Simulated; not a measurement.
# Cr2O2Br2, a composed functional: a self-consistent calculation at fixed positions

Program: an electronic-structure code (development build), plane waves with its own PAW datasets. The cell is strained, with displaced atoms. It was generated, and needn't be a real material.

## Input

Lengths are in Å, energies in eV and positions fractional. Keys for the starting density, mixing and convergence are left out.

```yaml
crystal:
  lattice:
    - [3.761646, -0.041903, 0.025034]
    - [-0.035059, 3.147089, -0.00572]
    - [0.054176, -0.014795, 8.290271]
  atoms:
    - { symbol: Cr, position: [0.265478, 0.204951, 0.082397] }
    - { symbol: Cr, position: [0.743828, 0.702926, 0.899911] }
    - { symbol: O, position: [0.240572, 0.753309, 0.94527] }
    - { symbol: O, position: [0.752234, 0.210816, 0.051075] }
    - { symbol: Br, position: [0.274196, 0.785436, 0.302518] }
    - { symbol: Br, position: [0.757547, 0.256618, 0.695355] }
kpoints:
  mp_grid: { grid: [5, 6, 2], shift: [0.0, 0.0, 0.5] }
magnetization:
  spin_polarized: false
scf:
  occupations: { method: gaussian, width: 0.0457 }
  lower_state_search: "off"
hamiltonian:
  pseudopotentials: { kind: paw }
  xc: { exchange: r2scan, correlation: pbe }
total_charge: -1
basis:
  ecutwfc: 500
```

## Result

- Free energy: -13478.3495 eV per cell, -2246.3916 eV per atom (its zero depends on the PAW datasets)
- Energy extrapolated to zero smearing: -13478.3421 eV per cell
- Valence electrons: 55
- k-points at the start of the run: 30
- Spin: not polarised

Electrons near each atom are the smooth valence density's integral over a sphere (radii in Å: Cr 1.40, O 0.95, Br 1.40). The spheres may overlap, only waves up to 11 Å⁻¹ are summed, and the values aren't ionic charges.

| Atom | Electrons |
|---|---|
| Cr 1 | 14.71 |
| Cr 2 | 14.50 |
| O 3 | 5.92 |
| O 4 | 5.89 |
| Br 5 | 6.41 |
| Br 6 | 6.48 |

Long-wave Fourier components of the smooth valence density, as its integral over the cell times exp(-iG·r), in electrons:

| h k l | d, Å | Re | Im |
|---|---|---|---|
| 0 0 1 | 8.290 | 28.8 | 1.31 |
| 0 0 2 | 4.145 | 10.2 | 1.15 |
| 1 0 0 | 3.761 | -1.50 | 0.12 |
| 1 0 1 | 3.442 | -15.3 | 0.45 |
| 1 0 -1 | 3.408 | 13.7 | -1.55 |
| 0 1 0 | 3.147 | 1.68 | 0.04 |
| 0 1 -1 | 2.945 | 8.27 | 3.51 |
| 0 1 1 | 2.938 | -6.24 | -4.32 |
| 1 0 2 | 2.804 | -7.93 | -1.42 |
| 1 0 -2 | 2.767 | 7.75 | -1.90 |
| 0 0 3 | 2.763 | 6.11 | -0.20 |
| 0 1 -2 | 2.510 | 22.5 | 2.87 |
| 0 1 2 | 2.502 | -20.4 | -6.14 |
| 1 -1 0 | 2.440 | 4.22 | -4.58 |

This state isn't known to be the ground state.
